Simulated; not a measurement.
# HfCo2Sn, PBE: a self-consistent calculation at fixed positions

Program: an electronic-structure code (development build), plane waves with its own PAW datasets. The cell is strained, with displaced atoms. It was generated, and needn't be a real material.

## Input

Lengths are in Å, energies in eV and positions fractional. Keys for the starting density, mixing and convergence are left out.

```yaml
crystal:
  lattice:
    - [0.035372, 3.078971, 3.035076]
    - [3.058138, 0.030975, 3.039473]
    - [3.114285, 3.139514, -0.025172]
  atoms:
    - { symbol: Hf, position: [0.995804, 0.979306, 0.083718] }
    - { symbol: Co, position: [0.19742, 0.281281, 0.255479] }
    - { symbol: Co, position: [0.704981, 0.784377, 0.774811] }
    - { symbol: Sn, position: [0.455286, 0.447108, 0.581461] }
kpoints:
  mp_grid: { grid: [5, 5, 5], shift: [0.5, 0.0, 0.0] }
magnetization:
  spin_polarized: false
scf:
  occupations: { method: fermi_dirac }
  lower_state_search: "off"
hamiltonian:
  pseudopotentials: { kind: paw }
  xc: pbe
basis:
  ecutwfc: 420
```

## Result

- Free energy: -31998.0728 eV per cell, -7999.5182 eV per atom (its zero depends on the PAW datasets)
- Energy extrapolated to zero smearing: -31998.0048 eV per cell
- Valence electrons: 74
- k-points at the start of the run: 63
- Spin: not polarised

Electrons near each atom are the smooth valence density's integral over a sphere (radii in Å: Hf 1.40, Co 1.39, Sn 1.40). The spheres may overlap, only waves up to 11 Å⁻¹ are summed, and the values aren't ionic charges.

| Atom | Electrons |
|---|---|
| Hf 1 | 24.38 |
| Co 2 | 17.07 |
| Co 3 | 17.08 |
| Sn 4 | 12.72 |

Long-wave Fourier components of the smooth valence density, as the integral over the cell of the density times exp(-iG·r), in electrons:

| h k l | d, Å | Re | Im |
|---|---|---|---|
| 0 0 1 | 3.600 | 10.2 | -5.30 |
| 1 1 1 | 3.561 | 6.08 | -7.95 |
| 0 1 0 | 3.514 | 10.5 | -0.58 |
| 1 0 0 | 3.507 | 10.9 | -1.88 |
| 1 0 1 | 3.093 | -1.30 | -15.9 |
| 0 1 1 | 3.067 | 0.07 | -0.71 |
| 1 1 0 | 3.050 | -1.27 | 4.98 |
| 1 1 2 | 2.211 | 34.3 | -14.7 |
| 0 1 -1 | 2.182 | 34.8 | 10.1 |
| 1 0 -1 | 2.170 | 34.2 | 19.1 |
| 2 1 1 | 2.161 | 37.1 | 3.95 |
| 1 2 1 | 2.156 | 37.8 | -4.78 |
| 1 -1 0 | 2.146 | 36.4 | 8.34 |
| 1 0 2 | 1.883 | -0.28 | -6.72 |

This state isn't known to be the ground state. Spin polarisation was switched off, and a magnetic state may lie much lower.
